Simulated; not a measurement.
# RuN, PBE: a self-consistent calculation at fixed positions

Program: an electronic-structure code (development build), plane waves with its own PAW datasets. The cell is a known structure type with other elements put in, at an estimated volume. It was generated, and needn't be a real material.

## Input

Lengths are in Å, energies in eV and positions fractional. Keys for the starting density, mixing and convergence are left out.

```yaml
crystal:
  lattice:
    - [0.0, 2.17461706, 2.17461706]
    - [2.17461706, 0.0, 2.17461706]
    - [2.17461706, 2.17461706, 0.0]
  atoms:
    - { symbol: Ru, position: [0.0, 0.0, 0.0], spin: 5.0 }
    - { symbol: "N", position: [0.5, 0.5, 0.5] }
kpoints:
  mp_grid: { grid: [7, 7, 7], shift: [0.0, 0.0, 0.0] }
magnetization:
  spin_polarized: true
scf:
  occupations: { method: fermi_dirac, width: 0.0232 }
hamiltonian:
  pseudopotentials: { kind: paw }
  xc: pbe
basis:
  ecutwfc: 420
```

## Result

- Free energy: -6260.8352 eV per cell, -3130.4176 eV per atom (its zero depends on the PAW datasets)
- Energy extrapolated to zero smearing: -6260.8321 eV per cell
- Valence electrons: 21
- k-points at the start of the run: 20
- Spin: collinear
- Total spin moment of the cell: about 0.8 μB

Electrons near each atom are the smooth valence density's integral over a sphere (radii in Å: Ru 1.40, N 1.02). The spheres may overlap, only waves up to 11 Å⁻¹ are summed, and the values aren't ionic charges. The spin moments are the program's own, from other spheres that don't overlap.

| Atom | Electrons | Spin moment, μB |
|---|---|---|
| Ru 1 | 15.31 | 0.60 |
| N 2 | 4.89 | 0.11 |

Long-wave Fourier components of the smooth valence density, as its integral over the cell times exp(-iG·r), in electrons:

| h k l | d, Å | Re | Im |
|---|---|---|---|
| 0 0 1 | 2.511 | 5.20 | 0.00 |
| 0 1 0 | 2.511 | 5.20 | 0.00 |
| 1 0 0 | 2.511 | 5.20 | 0.00 |
| 1 1 1 | 2.511 | 5.20 | 0.00 |
| 0 1 1 | 2.175 | 8.91 | 0.00 |
| 1 0 1 | 2.175 | 8.91 | 0.00 |
| 1 1 0 | 2.175 | 8.91 | 0.00 |
| 0 1 -1 | 1.538 | 4.46 | 0.00 |
| 1 0 -1 | 1.538 | 4.46 | 0.00 |
| 1 1 2 | 1.538 | 4.46 | 0.00 |
| 1 2 1 | 1.538 | 4.46 | 0.00 |
| 1 -1 0 | 1.538 | 4.46 | 0.00 |
| 2 1 1 | 1.538 | 4.46 | 0.00 |
| 1 2 2 | 1.311 | 1.37 | 0.00 |

This state isn't known to be the ground state.
